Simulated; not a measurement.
# Bi, r2SCAN: a self-consistent calculation at fixed positions

Program: an electronic-structure code (development build), plane waves with its own PAW datasets. The cell is a known structure type with other elements put in, then strained and with its atoms displaced. It was generated, and needn't be a real material.

## Input

Lengths are in Å, energies in eV and positions fractional. Keys for the starting density, mixing and convergence are left out.

```yaml
crystal:
  lattice:
    - [1.866455, 1.085426, 2.430735]
    - [-1.873998, 1.081131, 2.438496]
    - [-0.007491, -2.157987, 2.430789]
  atoms:
    - { symbol: Bi, position: [0.918311, 0.054429, 0.057123] }
kpoints:
  mp_grid: { grid: [6, 6, 6], shift: [0.0, 0.0, 0.0] }
magnetization:
  spin_polarized: false
scf:
  occupations: { method: fermi_dirac }
  lower_state_search: "off"
hamiltonian:
  pseudopotentials: { kind: paw }
  xc: r2scan
basis:
  ecutwfc: 500
```

## Result

- Free energy: -12410.7497 eV per cell, -12410.7497 eV per atom (its zero depends on the PAW datasets)
- Energy extrapolated to zero smearing: -12410.7421 eV per cell
- Valence electrons: 15
- k-points at the start of the run: 112
- Spin: not polarised

Electrons near each atom are the smooth valence density's integral over a sphere (radii in Å: Bi 1.40). The spheres may overlap, only waves up to 11 Å⁻¹ are summed, and the values aren't ionic charges.

| Atom | Electrons |
|---|---|
| Bi 1 | 12.82 |

Long-wave Fourier components of the smooth valence density, as its integral over the cell times exp(-iG·r), in electrons:

| h k l | d, Å | Re | Im |
|---|---|---|---|
| 0 1 0 | 2.964 | 7.32 | -2.60 |
| 1 0 0 | 2.961 | 6.76 | 3.81 |
| 0 0 1 | 2.960 | 7.26 | -2.72 |
| 1 1 1 | 2.433 | 5.94 | -1.13 |
| 0 1 1 | 2.427 | 4.60 | -3.88 |
| 1 1 0 | 2.426 | 5.93 | 1.03 |
| 1 0 1 | 2.416 | 5.91 | 0.92 |
| 1 0 -1 | 1.873 | 2.47 | 2.94 |
| 1 -1 0 | 1.870 | 2.51 | 2.89 |
| 0 1 -1 | 1.869 | 3.82 | 0.06 |
| 1 2 1 | 1.593 | 2.27 | -1.33 |
| 2 1 1 | 1.589 | 2.47 | 0.83 |
| 1 1 2 | 1.589 | 2.23 | -1.36 |
| 1 -1 -1 | 1.584 | 0.89 | 2.40 |

This state isn't known to be the ground state.
